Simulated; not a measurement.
# NaBiF6, a composed functional: a self-consistent calculation at fixed positions

Program: an electronic-structure code (development build), plane waves with its own PAW datasets. The cell is a known structure type with other elements put in, at an estimated volume. It was generated, and needn't be a real material.

## Input

Lengths are in Å, energies in eV and positions fractional. Keys for the starting density, mixing and convergence are left out.

```yaml
crystal:
  lattice:
    - [5.295954, 0.0, 0.0]
    - [-2.647977, 4.586433, 0.0]
    - [0.0, -3.057619, 4.766798]
  atoms:
    - { symbol: Na, position: [0.5, 0.0, 0.5] }
    - { symbol: Bi, position: [0.0, 0.0, 0.0] }
    - { symbol: F, position: [0.399, 0.214, 0.24] }
    - { symbol: F, position: [0.026, 0.425, 0.24] }
    - { symbol: F, position: [0.815, 0.841, 0.24] }
    - { symbol: F, position: [0.601, 0.786, 0.76] }
    - { symbol: F, position: [0.974, 0.575, 0.76] }
    - { symbol: F, position: [0.185, 0.159, 0.76] }
kpoints:
  mp_grid: { grid: [3, 3, 2], shift: [0, 0, 0] }
magnetization:
  spin_polarized: false
scf:
  occupations: { method: fermi_dirac }
hamiltonian:
  pseudopotentials: { kind: paw }
  xc: { exchange: pbe, correlation: pbe, exx: { coeff: 0.336 } }
basis:
  ecutwfc: 420
```

## Result

The hybrid ran on the mesh above. Its free energy and density were then corrected to a 4×5×4 mesh, by adding the change that a PBE run showed between the two meshes.

- Free energy: -18733.4396 eV per cell, -2341.6800 eV per atom (its zero depends on the PAW datasets)
- Valence electrons: 66
- k-points at the start of the run: 10
- Spin: not polarised

Electrons near each atom are the smooth valence density's integral over a sphere (radii in Å: Na 1.40, Bi 1.40, F 0.96). The spheres may overlap, only waves up to 11 Å⁻¹ are summed, and the values aren't ionic charges.

| Atom | Electrons |
|---|---|
| Na 1 | 8.20 |
| Bi 2 | 13.71 |
| F 3 | 6.78 |
| F 4 | 6.78 |
| F 5 | 6.78 |
| F 6 | 6.78 |
| F 7 | 6.78 |
| F 8 | 6.78 |

Long-wave Fourier components of the smooth valence density, as its integral over the cell times exp(-iG·r), in electrons:

| h k l | d, Å | Re | Im |
|---|---|---|---|
| 0 0 1 | 4.767 | 5.57 | 0.00 |
| 1 0 0 | 4.367 | 10.1 | 0.00 |
| 0 1 -1 | 4.367 | 10.1 | 0.00 |
| 1 -1 0 | 4.367 | 10.1 | 0.00 |
| 1 0 -1 | 3.861 | 15.2 | 0.00 |
| 0 1 0 | 3.861 | 15.2 | 0.00 |
| 1 -1 1 | 3.861 | 15.2 | 0.00 |
| 0 1 -2 | 2.820 | 15.8 | 0.00 |
| 1 0 1 | 2.820 | 15.8 | 0.00 |
| 1 -1 -1 | 2.820 | 15.8 | 0.00 |
| 1 1 -1 | 2.648 | -0.39 | 0.00 |
| 1 -2 1 | 2.648 | -0.39 | 0.00 |
| 2 -1 0 | 2.648 | -0.39 | 0.00 |
| 0 1 1 | 2.427 | -5.75 | 0.00 |

This state isn't known to be the ground state.
